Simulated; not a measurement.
# Mn2F6, r2SCAN: a self-consistent calculation at fixed positions

Program: an electronic-structure code (development build), plane waves with its own PAW datasets. The cell is a known structure type with other elements put in, at an estimated volume. It was generated, and needn't be a real material.

## Input

Lengths are in Å, energies in eV and positions fractional. Keys for the starting density, mixing and convergence are left out.

```yaml
crystal:
  lattice:
    - [3.85704725, 0.0, 0.0]
    - [0.0, 3.85704725, 0.0]
    - [0.0, 0.0, 7.7140945]
  atoms:
    - { symbol: Mn, position: [0.0, 0.0, 0.0], spin: 4.0 }
    - { symbol: Mn, position: [0.0, 0.0, 0.5], spin: 4.0 }
    - { symbol: F, position: [0.5, 0.0, 0.0] }
    - { symbol: F, position: [0.5, 0.0, 0.5] }
    - { symbol: F, position: [0.0, 0.5, 0.0] }
    - { symbol: F, position: [0.0, 0.5, 0.5] }
    - { symbol: F, position: [0.0, 0.0, 0.25] }
    - { symbol: F, position: [0.0, 0.0, 0.75] }
kpoints:
  mp_grid: { grid: [5, 5, 3], shift: [0.5, 0.5, 0.5] }
magnetization:
  spin_polarized: true
scf:
  occupations: { method: fermi_dirac, width: 0.0125 }
hamiltonian:
  pseudopotentials: { kind: paw }
  xc: r2scan
basis:
  ecutwfc: 500
```

## Result

- Free energy: -12671.8744 eV per cell, -1583.9843 eV per atom (its zero depends on the PAW datasets)
- Energy extrapolated to zero smearing: -12671.8736 eV per cell
- Valence electrons: 72
- k-points at the start of the run: 12
- Spin: collinear
- Total spin moment of the cell: about 8.0 μB

Electrons near each atom are the smooth valence density's integral over a sphere (radii in Å: Mn 1.40, F 0.96). The spheres may overlap, only waves up to 11 Å⁻¹ are summed, and the values aren't ionic charges. The spin moments are the program's own, from other spheres that don't overlap.

| Atom | Electrons | Spin moment, μB |
|---|---|---|
| Mn 1 | 14.96 | 3.42 |
| Mn 2 | 14.96 | 3.42 |
| F 3 | 6.76 | 0.03 |
| F 4 | 6.76 | 0.03 |
| F 5 | 6.76 | 0.03 |
| F 6 | 6.76 | 0.03 |
| F 7 | 6.76 | 0.03 |
| F 8 | 6.76 | 0.03 |

Long-wave Fourier components of the smooth valence density, as the integral over the cell of the density times exp(-iG·r), in electrons:

| h k l | d, Å | Re | Im |
|---|---|---|---|
| 0 0 2 | 3.857 | 34.9 | 0.00 |
| 0 1 0 | 3.857 | 34.9 | 0.00 |
| 1 0 0 | 3.857 | 34.9 | 0.00 |
| 0 1 2 | 2.727 | 8.71 | 0.00 |
| 0 1 -2 | 2.727 | 8.71 | 0.00 |
| 1 0 2 | 2.727 | 8.71 | 0.00 |
| 1 0 -2 | 2.727 | 8.71 | 0.00 |
| 1 1 0 | 2.727 | 8.71 | 0.00 |
| 1 -1 0 | 2.727 | 8.71 | 0.00 |
| 1 1 2 | 2.227 | -10.1 | 0.00 |
| 1 1 -2 | 2.227 | -10.1 | 0.00 |
| 1 -1 2 | 2.227 | -10.1 | 0.00 |
| 1 -1 -2 | 2.227 | -10.1 | 0.00 |
| 0 0 4 | 1.929 | 37.6 | 0.00 |

This state isn't known to be the ground state.
